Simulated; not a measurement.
# Ag4Sb2, PBEsol: a self-consistent calculation at fixed positions

Program: an electronic-structure code (development build), plane waves with its own PAW datasets. The cell is a known structure type with other elements put in, then strained and with its atoms displaced. It was generated, and needn't be a real material.

## Input

Lengths are in Å, energies in eV and positions fractional. Keys for the starting density, mixing and convergence are left out.

```yaml
crystal:
  lattice:
    - [0.0599, 4.23521, 4.143478]
    - [4.194547, 0.031057, 4.172321]
    - [4.129461, 4.198967, 0.096143]
  atoms:
    - { symbol: Ag, position: [0.630574, 0.642876, 0.615866] }
    - { symbol: Ag, position: [0.114852, 0.614806, 0.631933] }
    - { symbol: Ag, position: [0.619431, 0.602428, 0.156553] }
    - { symbol: Ag, position: [0.576433, 0.135092, 0.634716] }
    - { symbol: Sb, position: [0.004136, 0.002886, 0.004433] }
    - { symbol: Sb, position: [0.255347, 0.230634, 0.264429] }
kpoints:
  mp_grid: { grid: [4, 4, 4], shift: [0.5, 0.0, 0.5] }
magnetization:
  spin_polarized: false
scf:
  occupations: { method: fermi_dirac, width: 0.0489 }
  lower_state_search: "off"
hamiltonian:
  pseudopotentials: { kind: paw }
  xc: pbesol
basis:
  ecutwfc: 420
```

## Result

- Free energy: -42903.4486 eV per cell, -7150.5748 eV per atom (its zero depends on the PAW datasets)
- Energy extrapolated to zero smearing: -42903.4390 eV per cell
- Valence electrons: 106
- k-points at the start of the run: 32
- Spin: not polarised

Electrons near each atom are the smooth valence density's integral over a sphere (radii in Å: Ag 1.40, Sb 1.40). The spheres may overlap, only waves up to 11 Å⁻¹ are summed, and the values aren't ionic charges.

| Atom | Electrons |
|---|---|
| Ag 1 | 17.94 |
| Ag 2 | 17.96 |
| Ag 3 | 17.96 |
| Ag 4 | 17.98 |
| Sb 5 | 12.81 |
| Sb 6 | 12.80 |

Long-wave Fourier components of the smooth valence density, as its integral over the cell times exp(-iG·r), in electrons:

| h k l | d, Å | Re | Im |
|---|---|---|---|
| 1 1 1 | 4.861 | -6.92 | -15.3 |
| 0 1 0 | 4.813 | -11.0 | 8.77 |
| 1 0 0 | 4.767 | -13.4 | 7.35 |
| 0 0 1 | 4.712 | -13.7 | 9.01 |
| 1 0 1 | 4.201 | 6.27 | 1.03 |
| 0 1 1 | 4.131 | 2.21 | -0.96 |
| 1 1 0 | 4.108 | -5.06 | -1.60 |
| 2 1 1 | 2.961 | 16.2 | 4.58 |
| 1 2 1 | 2.958 | 17.4 | 4.66 |
| 1 -1 0 | 2.948 | 18.0 | -6.25 |
| 1 1 2 | 2.943 | 17.5 | 3.47 |
| 0 1 -1 | 2.914 | 17.5 | -2.97 |
| 1 0 -1 | 2.870 | 16.5 | -0.39 |
| 2 1 2 | 2.542 | 18.2 | -28.8 |

This state isn't known to be the ground state.
